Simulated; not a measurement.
# Ti2LiGePr2, PBE: a self-consistent calculation at fixed positions

Program: an electronic-structure code (development build), plane waves with its own PAW datasets. The cell is a crystal's, with a point defect. It was generated, and needn't be a real material.

## Input

Lengths are in Å, energies in eV and positions fractional. Keys for the starting density, mixing and convergence are left out.

```yaml
crystal:
  lattice:
    - [4.143817, -0.008056, -0.002179]
    - [-0.008056, 4.120937, 0.015487]
    - [-0.004119, 0.029276, 7.854322]
  atoms:
    - { symbol: Ti, position: [0.771821, 0.274461, 0.983918] }
    - { symbol: Ti, position: [0.258276, 0.750287, 0.980481] }
    - { symbol: Li, position: [0.29701, 0.210651, 0.284404] }
    - { symbol: Ge, position: [0.685022, 0.776849, 0.744586] }
    - { symbol: Pr, position: [0.269923, 0.291272, 0.6612] }
    - { symbol: Pr, position: [0.754529, 0.741924, 0.366285] }
kpoints:
  mp_grid: { grid: [4, 5, 3], shift: [0.5, 0.5, 0.0] }
magnetization:
  spin_polarized: false
scf:
  occupations: { method: fermi_dirac }
  lower_state_search: "off"
hamiltonian:
  pseudopotentials: { kind: paw }
  xc: pbe
basis:
  ecutwfc: 420
```

## Result

- Free energy: -23366.9480 eV per cell, -3894.4913 eV per atom (its zero depends on the PAW datasets)
- Energy extrapolated to zero smearing: -23366.4672 eV per cell
- Valence electrons: 67
- k-points at the start of the run: 30
- Spin: not polarised

Electrons near each atom are the smooth valence density's integral over a sphere (radii in Å: Ti 1.40, Li 1.40, Ge 1.40, Pr 1.40). The spheres may overlap, only waves up to 11 Å⁻¹ are summed, and the values aren't ionic charges.

| Atom | Electrons |
|---|---|
| Ti 1 | 10.71 |
| Ti 2 | 10.78 |
| Li 3 | 2.87 |
| Ge 4 | 13.25 |
| Pr 5 | 10.56 |
| Pr 6 | 10.45 |

Long-wave Fourier components of the smooth valence density, as its integral over the cell times exp(-iG·r), in electrons:

| h k l | d, Å | Re | Im |
|---|---|---|---|
| 0 0 1 | 7.854 | 7.38 | 14.1 |
| 1 0 0 | 4.144 | -5.26 | 8.24 |
| 0 1 0 | 4.121 | -1.39 | 9.33 |
| 0 0 2 | 3.927 | -0.30 | 4.72 |
| 1 0 -1 | 3.667 | 1.62 | 3.57 |
| 1 0 1 | 3.663 | 1.04 | -5.60 |
| 0 1 1 | 3.660 | -1.86 | -1.11 |
| 0 1 -1 | 3.638 | 1.40 | -0.86 |
| 1 -1 0 | 2.928 | 6.11 | 4.85 |
| 1 1 0 | 2.916 | -7.57 | -2.72 |
| 0 1 2 | 2.854 | -10.9 | -5.20 |
| 1 0 -2 | 2.852 | 13.1 | -6.17 |
| 1 0 2 | 2.849 | -3.00 | -4.42 |
| 0 1 -2 | 2.832 | 6.04 | -6.72 |

This state isn't known to be the ground state.
